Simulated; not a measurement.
# Co2F4, LC-ωPBE: a self-consistent calculation at fixed positions

Program: an electronic-structure code (development build), plane waves with its own PAW datasets. The cell is a known structure type with other elements put in, at an estimated volume. It was generated, and needn't be a real material.

## Input

Lengths are in Å, energies in eV and positions fractional. Keys for the starting density, mixing and convergence are left out.

```yaml
crystal:
  lattice:
    - [4.792838, 0.0, 0.0]
    - [0.0, 4.792838, 0.0]
    - [0.0, 0.0, 3.277427]
  atoms:
    - { symbol: Co, position: [0.0, 0.0, 0.0], spin: 3.0 }
    - { symbol: Co, position: [0.5, 0.5, 0.5], spin: -3.0 }
    - { symbol: F, position: [0.31, 0.31, 0.0], spin: 0.0 }
    - { symbol: F, position: [0.19, 0.81, 0.5], spin: 0.0 }
    - { symbol: F, position: [0.69, 0.69, 0.0], spin: 0.0 }
    - { symbol: F, position: [0.81, 0.19, 0.5], spin: 0.0 }
kpoints:
  mp_grid: { grid: [2, 2, 3], shift: [0, 0, 0] }
magnetization:
  spin_polarized: true
scf:
  occupations: { method: gaussian, width: 0.0231 }
hamiltonian:
  pseudopotentials: { kind: paw }
  xc: lc_wpbe
basis:
  ecutwfc: 420
```

## Result

The hybrid ran on the mesh above. Its free energy and density were then corrected to a 4×4×6 mesh, by adding the change that a PBE run showed between the two meshes.

- Free energy: -13492.2445 eV per cell, -2248.7074 eV per atom (its zero depends on the PAW datasets)
- Valence electrons: 62
- k-points at the start of the run: 6
- Spin: collinear
- Total spin moment of the cell: about 0.0 μB

Electrons near each atom are the smooth valence density's integral over a sphere (radii in Å: Co 1.39, F 0.96). The spheres may overlap, only waves up to 11 Å⁻¹ are summed, and the values aren't ionic charges. The spin moments are the program's own, from other spheres that don't overlap.

| Atom | Electrons | Spin moment, μB |
|---|---|---|
| Co 1 | 16.14 | 2.67 |
| Co 2 | 16.14 | -2.67 |
| F 3 | 6.75 | -0.02 |
| F 4 | 6.75 | 0.02 |
| F 5 | 6.75 | -0.02 |
| F 6 | 6.75 | 0.02 |

Long-wave Fourier components of the smooth valence density, as its integral over the cell times exp(-iG·r), in electrons:

| h k l | d, Å | Re | Im |
|---|---|---|---|
| 1 1 0 | 3.389 | 29.2 | 0.00 |
| 1 -1 0 | 3.389 | 29.2 | 0.00 |
| 0 1 1 | 2.705 | 15.8 | 0.00 |
| 0 1 -1 | 2.705 | 15.8 | 0.00 |
| 1 0 1 | 2.705 | 15.8 | 0.00 |
| 1 0 -1 | 2.705 | 15.8 | 0.00 |
| 0 2 0 | 2.396 | 8.15 | 0.00 |
| 2 0 0 | 2.396 | 8.15 | 0.00 |
| 1 1 1 | 2.356 | -16.2 | 0.00 |
| 1 1 -1 | 2.356 | -16.2 | 0.00 |
| 1 -1 1 | 2.356 | 16.2 | 0.00 |
| 1 -1 -1 | 2.356 | 16.2 | 0.00 |
| 1 2 0 | 2.143 | 10.9 | 0.00 |
| 1 -2 0 | 2.143 | -10.9 | 0.00 |

This state isn't known to be the ground state. A hybrid can settle in a wrong state on a partly filled d or f shell, so these values are doubtful.
